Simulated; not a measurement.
# Cs2Cl4Ag2, a composed functional: a self-consistent calculation at fixed positions

Program: an electronic-structure code (development build), plane waves with its own PAW datasets. The cell is strained, with displaced atoms. It was generated, and needn't be a real material.

## Input

Lengths are in Å, energies in eV and positions fractional. Keys for the starting density, mixing and convergence are left out.

```yaml
crystal:
  lattice:
    - [4.477246, -0.053774, -0.00376]
    - [2.356649, -9.514533, 0.125973]
    - [0.004887, 0.075717, -5.511745]
  atoms:
    - { symbol: Cs, position: [0.614741, 0.813225, 0.754229] }
    - { symbol: Cs, position: [0.409936, 0.203463, 0.264528] }
    - { symbol: Cl, position: [0.140911, 0.613898, 0.70927] }
    - { symbol: Cl, position: [0.753082, 0.441803, 0.227684] }
    - { symbol: Ag, position: [0.766467, 0.409351, 0.755086] }
    - { symbol: Ag, position: [0.212805, 0.610237, 0.289233] }
    - { symbol: Cl, position: [0.933604, 0.139684, 0.777868] }
    - { symbol: Cl, position: [0.169509, 0.822747, 0.310191] }
kpoints:
  mp_grid: { grid: [4, 2, 3], shift: [0.5, 0.0, 0.5] }
magnetization:
  spin_polarized: false
scf:
  occupations: { method: gaussian, width: 0.091 }
  lower_state_search: "off"
hamiltonian:
  pseudopotentials: { kind: paw }
  xc: { exchange: b88, correlation: pbe }
basis:
  ecutwfc: 420
```

## Result

- Free energy: -30945.3856 eV per cell, -3868.1732 eV per atom (its zero depends on the PAW datasets)
- Energy extrapolated to zero smearing: -30945.3856 eV per cell
- Valence electrons: 84
- k-points at the start of the run: 12
- Spin: not polarised

Electrons near each atom are the smooth valence density's integral over a sphere (radii in Å: Cs 1.40, Cl 1.28, Ag 1.40). The spheres may overlap, only waves up to 11 Å⁻¹ are summed, and the values aren't ionic charges.

| Atom | Electrons |
|---|---|
| Cs 1 | 6.77 |
| Cs 2 | 6.71 |
| Cl 3 | 6.35 |
| Cl 4 | 6.24 |
| Ag 5 | 17.86 |
| Ag 6 | 18.45 |
| Cl 7 | 6.20 |
| Cl 8 | 6.54 |

Long-wave Fourier components of the smooth valence density, as its integral over the cell times exp(-iG·r), in electrons:

| h k l | d, Å | Re | Im |
|---|---|---|---|
| 0 1 0 | 9.483 | -27.8 | 4.39 |
| 0 0 1 | 5.510 | -5.69 | 0.76 |
| 0 1 -1 | 4.822 | -8.77 | -7.17 |
| 0 2 0 | 4.741 | 1.41 | -3.04 |
| 0 1 1 | 4.709 | 13.8 | -4.52 |
| 1 1 0 | 4.381 | 17.0 | -0.63 |
| 1 0 0 | 4.333 | 7.58 | -0.30 |
| 1 2 0 | 3.696 | -26.6 | 0.90 |
| 0 2 -1 | 3.643 | 17.8 | 0.51 |
| 1 -1 0 | 3.612 | -25.1 | -5.33 |
| 0 2 1 | 3.547 | -15.8 | 6.50 |
| 1 1 -1 | 3.436 | -24.4 | -3.89 |
| 1 1 1 | 3.422 | 20.6 | -7.46 |
| 1 0 1 | 3.420 | -30.2 | 9.99 |

This state isn't known to be the ground state.
